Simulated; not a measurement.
# CdCrF6, RPBE with spin-orbit coupling: a self-consistent calculation at fixed positions

Program: an electronic-structure code (development build), plane waves with its own PAW datasets. The cell is strained, with displaced atoms. It was generated, and needn't be a real material.

## Input

Lengths are in Å, energies in eV and positions fractional. Keys for the starting density, mixing and convergence are left out.

```yaml
crystal:
  lattice:
    - [2.587156, 4.487925, 0.00514]
    - [-2.675606, 4.538991, -0.002232]
    - [0.036212, -3.00744, 4.729879]
  atoms:
    - { symbol: Cd, position: [0.490058, 0.496556, 0.499214] }
    - { symbol: Cr, position: [0.994557, 0.010601, 0.002812], spin: 3, spin_axis: [-0.76814, -0.5728, 0.2861] }
    - { symbol: F, position: [0.201337, 0.631851, 0.783045] }
    - { symbol: F, position: [0.954893, 0.210319, 0.782031] }
    - { symbol: F, position: [0.62889, 0.923908, 0.774132] }
    - { symbol: F, position: [0.777773, 0.363257, 0.214508] }
    - { symbol: F, position: [0.059111, 0.797195, 0.219734] }
    - { symbol: F, position: [0.385343, 0.076382, 0.232161] }
kpoints:
  mp_grid: { grid: [4, 4, 4], shift: [0.0, 0.0, 0.5] }
magnetization:
  noncollinear: true
  spin_orbit: true
scf:
  occupations: { method: fermi_dirac }
hamiltonian:
  pseudopotentials: { kind: paw_fr }
  xc: rpbe
basis:
  ecutwfc: 420
```

## Result

- Free energy: -16512.8196 eV per cell, -2064.1024 eV per atom (its zero depends on the PAW datasets)
- Energy extrapolated to zero smearing: -16512.7392 eV per cell
- Valence electrons: 76
- k-points at the start of the run: 64
- Spin: spinor wavefunctions
- Total spin moment of the cell: about (-1.0, -1.2, 1.2) μB

Electrons near each atom are the smooth valence density's integral over a sphere (radii in Å: Cd 1.40, Cr 1.40, F 0.96). The spheres may overlap, only waves up to 11 Å⁻¹ are summed, and the values aren't ionic charges. The spin moments are the program's own, under a smooth weight round each atom that overlaps its neighbours', so an atom can show some of a neighbour's spin and they needn't add up to the total.

| Atom | Electrons | Spin moment (x, y, z), μB |
|---|---|---|
| Cd 1 | 18.43 | 0.00, 0.00, 0.00 |
| Cr 2 | 14.78 | -0.91, -1.07, 1.13 |
| F 3 | 6.70 | -0.06, -0.07, 0.07 |
| F 4 | 6.69 | -0.06, -0.07, 0.08 |
| F 5 | 6.70 | -0.07, -0.08, 0.09 |
| F 6 | 6.72 | -0.08, -0.10, 0.10 |
| F 7 | 6.70 | -0.07, -0.08, 0.08 |
| F 8 | 6.70 | -0.05, -0.06, 0.07 |

Long-wave Fourier components of the smooth valence density, as its integral over the cell times exp(-iG·r), in electrons:

| h k l | d, Å | Re | Im |
|---|---|---|---|
| 0 0 1 | 4.731 | 1.70 | -0.29 |
| 0 1 0 | 4.360 | 1.11 | -1.28 |
| 1 1 -1 | 4.300 | -0.29 | -0.09 |
| 1 0 0 | 4.300 | 0.71 | -0.56 |
| 0 1 -1 | 3.855 | 28.9 | 0.15 |
| 1 1 0 | 3.809 | 27.4 | 1.59 |
| 1 0 -1 | 3.800 | 27.8 | 0.35 |
| 0 1 1 | 2.803 | 19.2 | -0.85 |
| 1 0 1 | 2.792 | 22.3 | 2.38 |
| 1 1 -2 | 2.788 | 21.3 | 1.29 |
| 1 2 -1 | 2.634 | 5.16 | 1.12 |
| 1 -1 0 | 2.631 | 7.88 | 1.04 |
| 2 1 -1 | 2.590 | 6.58 | 2.69 |
| 0 1 -2 | 2.416 | -7.80 | -0.59 |

This state isn't known to be the ground state.
